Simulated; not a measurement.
# Br4Os, a composed functional: a self-consistent calculation at fixed positions

Program: an electronic-structure code (development build), plane waves with its own PAW datasets. The cell is a known structure type with other elements put in, at an estimated volume. It was generated, and needn't be a real material.

## Input

Lengths are in Å, energies in eV and positions fractional. Keys for the starting density, mixing and convergence are left out.

```yaml
crystal:
  lattice:
    - [4.195416, 4.405478, 0.0]
    - [4.195416, -4.405478, 0.0]
    - [0.0, 0.0, -3.767356]
  atoms:
    - { symbol: Br, position: [0.1894, 0.8106, 0.5] }
    - { symbol: Br, position: [0.8106, 0.1894, 0.5] }
    - { symbol: Os, position: [0.0, 0.0, 0.0] }
    - { symbol: Br, position: [0.2852, 0.2852, 0.0] }
    - { symbol: Br, position: [0.7148, 0.7148, 0.0] }
kpoints:
  mp_grid: { grid: [2, 2, 4], shift: [0, 0, 0] }
magnetization:
  spin_polarized: false
scf:
  occupations: { method: fermi_dirac, width: 0.0484 }
hamiltonian:
  pseudopotentials: { kind: paw }
  xc:
    exchange: pbe
    correlation: pbe
    exx: { coeff: 0.153, omega: 0.166 }
basis:
  ecutwfc: 420
```

## Result

The hybrid ran on the mesh above. Its free energy and density were then corrected to a 3×3×5 mesh, by adding the change that a PBE run showed between the two meshes.

- Free energy: -22522.7498 eV per cell, -4504.5500 eV per atom (its zero depends on the PAW datasets)
- Valence electrons: 44
- k-points at the start of the run: 9
- Spin: not polarised

Electrons near each atom are the smooth valence density's integral over a sphere (radii in Å: Br 1.40, Os 1.40). The spheres may overlap, only waves up to 11 Å⁻¹ are summed, and the values aren't ionic charges.

| Atom | Electrons |
|---|---|
| Br 1 | 6.14 |
| Br 2 | 6.14 |
| Os 3 | 14.83 |
| Br 4 | 6.11 |
| Br 5 | 6.11 |

Long-wave Fourier components of the smooth valence density, as its integral over the cell times exp(-iG·r), in electrons:

| h k l | d, Å | Re | Im |
|---|---|---|---|
| 0 1 0 | 6.076 | 15.3 | 0.00 |
| 1 0 0 | 6.076 | 15.3 | 0.00 |
| 1 -1 0 | 4.405 | 14.5 | 0.00 |
| 1 1 0 | 4.195 | 12.2 | 0.00 |
| 0 0 1 | 3.767 | 10.8 | 0.00 |
| 0 1 1 | 3.202 | 5.88 | 0.00 |
| 0 1 -1 | 3.202 | 5.88 | 0.00 |
| 1 0 1 | 3.202 | 5.88 | 0.00 |
| 1 0 -1 | 3.202 | 5.88 | 0.00 |
| 0 2 0 | 3.038 | -0.20 | 0.00 |
| 2 0 0 | 3.038 | -0.20 | 0.00 |
| 1 -1 1 | 2.863 | 17.4 | 0.00 |
| 1 -1 -1 | 2.863 | 17.4 | 0.00 |
| 1 1 1 | 2.803 | -1.03 | 0.00 |

This state isn't known to be the ground state.
